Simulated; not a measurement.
# Li2CuO2, a composed functional: a self-consistent calculation at fixed positions

Program: an electronic-structure code (development build), plane waves with its own PAW datasets. The cell is strained, with displaced atoms. It was generated, and needn't be a real material.

## Input

Lengths are in Å, energies in eV and positions fractional. Keys for the starting density, mixing and convergence are left out.

```yaml
crystal:
  lattice:
    - [-0.015177, 2.750386, -0.024576]
    - [3.585416, -0.019411, -0.030642]
    - [1.824421, 1.405804, -4.640022]
  atoms:
    - { symbol: Li, position: [0.274494, 0.807538, 0.442487] }
    - { symbol: Li, position: [0.705912, 0.214424, 0.59175] }
    - { symbol: Cu, position: [0.982981, 0.516944, 0.979418], spin: 1.0 }
    - { symbol: O, position: [0.416151, 0.352064, 0.278062] }
    - { symbol: O, position: [0.64215, 0.607369, 0.736617] }
kpoints:
  mp_grid: { grid: [7, 5, 4], shift: [0, 0, 0] }
magnetization:
  spin_polarized: true
scf:
  occupations: { method: fermi_dirac }
hamiltonian:
  pseudopotentials: { kind: paw }
  xc:
    exchange: pbe
    correlation: pbe
    exx: { coeff: 0.422, omega: 0.141 }
basis:
  ecutwfc: 420
```

## Result

- Free energy: -8169.3222 eV per cell, -1633.8644 eV per atom (its zero depends on the PAW datasets)
- Energy extrapolated to zero smearing: -8169.3222 eV per cell
- Valence electrons: 37
- k-points at the start of the run: 71
- Spin: collinear
- Total spin moment of the cell: about 1.0 μB

Electrons near each atom are the smooth valence density's integral over a sphere (radii in Å: Li 1.40, Cu 1.40, O 0.95). The spheres may overlap, only waves up to 11 Å⁻¹ are summed, and the values aren't ionic charges. The spin moments are the program's own, from other spheres that don't overlap.

| Atom | Electrons | Spin moment, μB |
|---|---|---|
| Li 1 | 4.14 | 0.00 |
| Li 2 | 4.03 | 0.00 |
| Cu 3 | 20.02 | 0.75 |
| O 4 | 5.83 | 0.12 |
| O 5 | 5.95 | 0.11 |

Long-wave Fourier components of the smooth valence density, as its integral over the cell times exp(-iG·r), in electrons:

| h k l | d, Å | Re | Im |
|---|---|---|---|
| 0 0 1 | 4.611 | 10.9 | 2.59 |
| 0 1 1 | 3.361 | -20.5 | -0.97 |
| 0 1 0 | 3.322 | -20.6 | 0.64 |
| 1 0 1 | 2.648 | 7.86 | 4.28 |
| 1 0 0 | 2.623 | 6.47 | 2.58 |
| 0 1 2 | 2.354 | -8.02 | -1.16 |
| 0 1 -1 | 2.314 | -8.62 | 3.93 |
| 0 0 2 | 2.306 | 7.05 | 3.48 |
| 1 -1 0 | 2.194 | -8.53 | -5.12 |
| 1 1 1 | 2.170 | -8.51 | -1.87 |
| 1 0 2 | 2.068 | 18.6 | 2.30 |
| 1 0 -1 | 2.032 | 18.2 | -0.59 |
| 1 -1 1 | 1.984 | -9.34 | -3.24 |
| 1 1 2 | 1.982 | -10.2 | -3.19 |

This state isn't known to be the ground state.
